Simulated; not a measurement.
# S4Rb4Ta2, PBE: a self-consistent calculation at fixed positions

Program: an electronic-structure code (development build), plane waves with its own PAW datasets. The cell is a known structure type with other elements put in, then strained and with its atoms displaced. It was generated, and needn't be a real material.

## Input

Lengths are in Å, energies in eV and positions fractional. Keys for the starting density, mixing and convergence are left out.

```yaml
crystal:
  lattice:
    - [0.058911, -0.034087, 6.0916]
    - [7.017335, 0.021067, 0.066623]
    - [3.498654, 6.551289, -3.048064]
  atoms:
    - { symbol: S, position: [0.889734, 0.289018, 0.794623] }
    - { symbol: S, position: [0.113707, 0.707955, 0.211105] }
    - { symbol: S, position: [0.612112, 0.079267, 0.19115] }
    - { symbol: S, position: [0.393758, 0.913858, 0.793426] }
    - { symbol: Rb, position: [0.13868, 0.194376, 0.296859] }
    - { symbol: Rb, position: [0.851692, 0.805758, 0.701036] }
    - { symbol: Rb, position: [0.357826, 0.489137, 0.708715] }
    - { symbol: Rb, position: [0.637346, 0.521281, 0.288966] }
    - { symbol: Ta, position: [0.262174, 0.991531, 0.00682] }
    - { symbol: Ta, position: [0.750648, 0.001373, 0.001491] }
kpoints:
  mp_grid: { grid: [4, 3, 3], shift: [0.0, 0.5, 0.0] }
magnetization:
  spin_polarized: false
scf:
  occupations: { method: cold, width: 0.0182 }
  lower_state_search: "off"
hamiltonian:
  pseudopotentials: { kind: paw }
  xc: pbe
basis:
  ecutwfc: 420
```

## Result

- Free energy: -36548.8320 eV per cell, -3654.8832 eV per atom (its zero depends on the PAW datasets)
- Energy extrapolated to zero smearing: -36548.8319 eV per cell
- Valence electrons: 86
- k-points at the start of the run: 19
- Spin: not polarised

Electrons near each atom are the smooth valence density's integral over a sphere (radii in Å: S 1.32, Rb 1.40, Ta 1.40). The spheres may overlap, only waves up to 11 Å⁻¹ are summed, and the values aren't ionic charges.

| Atom | Electrons |
|---|---|
| S 1 | 5.47 |
| S 2 | 5.49 |
| S 3 | 5.66 |
| S 4 | 5.49 |
| Rb 5 | 7.50 |
| Rb 6 | 7.50 |
| Rb 7 | 7.51 |
| Rb 8 | 7.51 |
| Ta 9 | 11.48 |
| Ta 10 | 11.56 |

Long-wave Fourier components of the smooth valence density, as its integral over the cell times exp(-iG·r), in electrons:

| h k l | d, Å | Re | Im |
|---|---|---|---|
| 0 0 1 | 6.523 | 20.1 | -0.50 |
| 0 1 1 | 6.195 | 19.3 | -0.50 |
| 0 1 0 | 6.164 | 18.6 | 1.13 |
| 1 0 -1 | 5.543 | -0.91 | 0.74 |
| 1 0 0 | 5.495 | -1.13 | 0.19 |
| 1 1 0 | 4.644 | 1.00 | -0.34 |
| 1 -1 -1 | 4.556 | -3.02 | 0.47 |
| 1 1 -1 | 3.791 | 4.63 | 0.31 |
| 1 1 1 | 3.775 | -4.53 | 0.03 |
| 1 -1 -2 | 3.757 | -4.88 | -1.03 |
| 1 -1 0 | 3.714 | 3.29 | 1.17 |
| 0 1 2 | 3.707 | 25.4 | -1.62 |
| 0 1 -1 | 3.686 | 24.1 | 0.34 |
| 1 0 -2 | 3.558 | -0.97 | -0.42 |

This state isn't known to be the ground state.
